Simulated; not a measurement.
# Pb6Ce2, PBE: a self-consistent calculation at fixed positions

Program: an electronic-structure code (development build), plane waves with its own PAW datasets. The cell matches entry 1525520 of the Crystallography Open Database, at 1.023 times its volume per atom.

## Input

Lengths are in Å, energies in eV and positions fractional. Keys for the starting density, mixing and convergence are left out.

```yaml
crystal:
  lattice:
    - [4.91042311, 0.0, 4.91042311]
    - [0.0, 4.91042311, 0.0]
    - [4.91042311, 0.0, -4.91042311]
  atoms:
    - { symbol: Pb, position: [0.25, 0.5, 0.75] }
    - { symbol: Pb, position: [0.75, 0.5, 0.25] }
    - { symbol: Pb, position: [0.0, 0.0, 0.5] }
    - { symbol: Pb, position: [0.5, 0.0, 0.0] }
    - { symbol: Pb, position: [0.25, 0.5, 0.25] }
    - { symbol: Pb, position: [0.75, 0.5, 0.75] }
    - { symbol: Ce, position: [0.0, 0.0, 0.0], spin: 1.97 }
    - { symbol: Ce, position: [0.5, 0.0, 0.5], spin: -1.97 }
kpoints:
  mp_grid: { grid: [3, 4, 3], shift: [0.0, 0.0, 0.0] }
magnetization:
  spin_polarized: true
  magnetic_field: 5.52
scf:
  occupations: { method: tetrahedron }
  lower_state_search: "off"
hamiltonian:
  pseudopotentials: { kind: paw }
  xc: pbe
basis:
  ecutwfc: 420
```

## Result

- Free energy: -84592.7158 eV per cell, -10574.0895 eV per atom (its zero depends on the PAW datasets)
- Valence electrons: 108
- Spin: collinear
- Total spin moment of the cell: about 0.0 μB

Electrons near each atom are the smooth valence density's integral over a sphere (radii in Å: Pb 1.40, Ce 1.40). The spheres may overlap, only waves up to 11 Å⁻¹ are summed, and the values aren't ionic charges. The spin moments are the program's own, from other spheres that don't overlap.

| Atom | Electrons | Spin moment, μB |
|---|---|---|
| Pb 1 | 12.05 | 0.00 |
| Pb 2 | 12.05 | 0.00 |
| Pb 3 | 12.04 | 0.00 |
| Pb 4 | 12.04 | 0.00 |
| Pb 5 | 12.05 | 0.00 |
| Pb 6 | 12.05 | 0.00 |
| Ce 7 | 9.32 | 0.94 |
| Ce 8 | 9.32 | -0.94 |

Long-wave Fourier components of the smooth valence density, as its integral over the cell times exp(-iG·r), in electrons:

| h k l | d, Å | Re | Im |
|---|---|---|---|
| 0 1 0 | 4.910 | -5.42 | 0.00 |
| 1 0 1 | 4.910 | -5.40 | 0.00 |
| 1 0 -1 | 4.910 | -5.40 | 0.00 |
| 0 0 2 | 3.472 | -5.98 | 0.00 |
| 1 1 1 | 3.472 | -5.96 | 0.00 |
| 1 1 -1 | 3.472 | -5.96 | 0.00 |
| 1 -1 1 | 3.472 | -5.96 | 0.00 |
| 1 -1 -1 | 3.472 | -5.96 | 0.00 |
| 2 0 0 | 3.472 | -5.98 | 0.00 |
| 0 1 2 | 2.835 | 50.3 | 0.00 |
| 0 1 -2 | 2.835 | 50.3 | 0.00 |
| 2 1 0 | 2.835 | 50.3 | 0.00 |
| 2 -1 0 | 2.835 | 50.3 | 0.00 |
| 0 2 0 | 2.455 | 41.1 | 0.00 |

This state isn't known to be the ground state. An open f shell has many self-consistent states, and a run often ends in a higher one.
